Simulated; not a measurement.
# O2, a composed functional: a self-consistent calculation at fixed positions

Program: an electronic-structure code (development build), plane waves with its own PAW datasets. The system is an isolated atom, molecule or cluster in a periodic box.

## Input

Lengths are in Å, energies in eV and positions fractional. Keys for the starting density, mixing and convergence are left out.

```yaml
crystal:
  lattice:
    - [12.057563, 0.0, 0.0]
    - [0.0, 11.427811, 0.0]
    - [0.0, 0.0, 12.61015]
  atoms:
    - { symbol: O, position: [0.567856, 0.112968, 0.261156] }
    - { symbol: O, position: [0.600024, 0.154183, 0.355713] }
kpoints:
  mp_grid: { grid: [1, 1, 1], shift: [0.0, 0.0, 0.0] }
magnetization:
  spin_polarized: false
scf:
  occupations: { method: fermi_dirac }
  lower_state_search: "off"
hamiltonian:
  pseudopotentials: { kind: paw }
  xc: { exchange: r2scan, correlation: pbe }
basis:
  ecutwfc: 500
```

## Result

- Free energy: -1129.8513 eV per cell, -564.9256 eV per atom (its zero depends on the PAW datasets)
- Energy extrapolated to zero smearing: -1129.7126 eV per cell
- Valence electrons: 12
- k-points at the start of the run: 1
- Spin: not polarised

Electrons near each atom are the smooth valence density's integral over a sphere (radii in Å: O 0.95). The spheres may overlap, only waves up to 11 Å⁻¹ are summed, and the values aren't ionic charges.

| Atom | Electrons |
|---|---|
| O 1 | 5.56 |
| O 2 | 5.56 |

Long-wave Fourier components of the smooth valence density, as its integral over the cell times exp(-iG·r), in electrons:

| h k l | d, Å | Re | Im |
|---|---|---|---|
| 0 0 1 | 12.610 | -4.03 | -10.5 |
| 1 0 0 | 12.058 | -10.1 | 5.87 |
| 0 1 0 | 11.428 | 7.74 | -8.62 |
| 1 0 1 | 8.715 | 8.25 | 6.62 |
| 1 0 -1 | 8.715 | -1.80 | -11.1 |
| 0 1 1 | 8.468 | -9.73 | -3.71 |
| 0 1 -1 | 8.468 | 5.13 | 10.0 |
| 1 1 0 | 8.294 | -2.25 | 10.9 |
| 1 -1 0 | 8.294 | -10.9 | -3.50 |
| 1 1 1 | 6.930 | 9.53 | -1.57 |
| 1 1 -1 | 6.930 | -9.38 | -6.03 |
| 1 -1 1 | 6.930 | 0.59 | 10.8 |
| 1 -1 -1 | 6.930 | 6.65 | -8.24 |
| 0 0 2 | 6.305 | -6.77 | 6.11 |

This state isn't known to be the ground state.
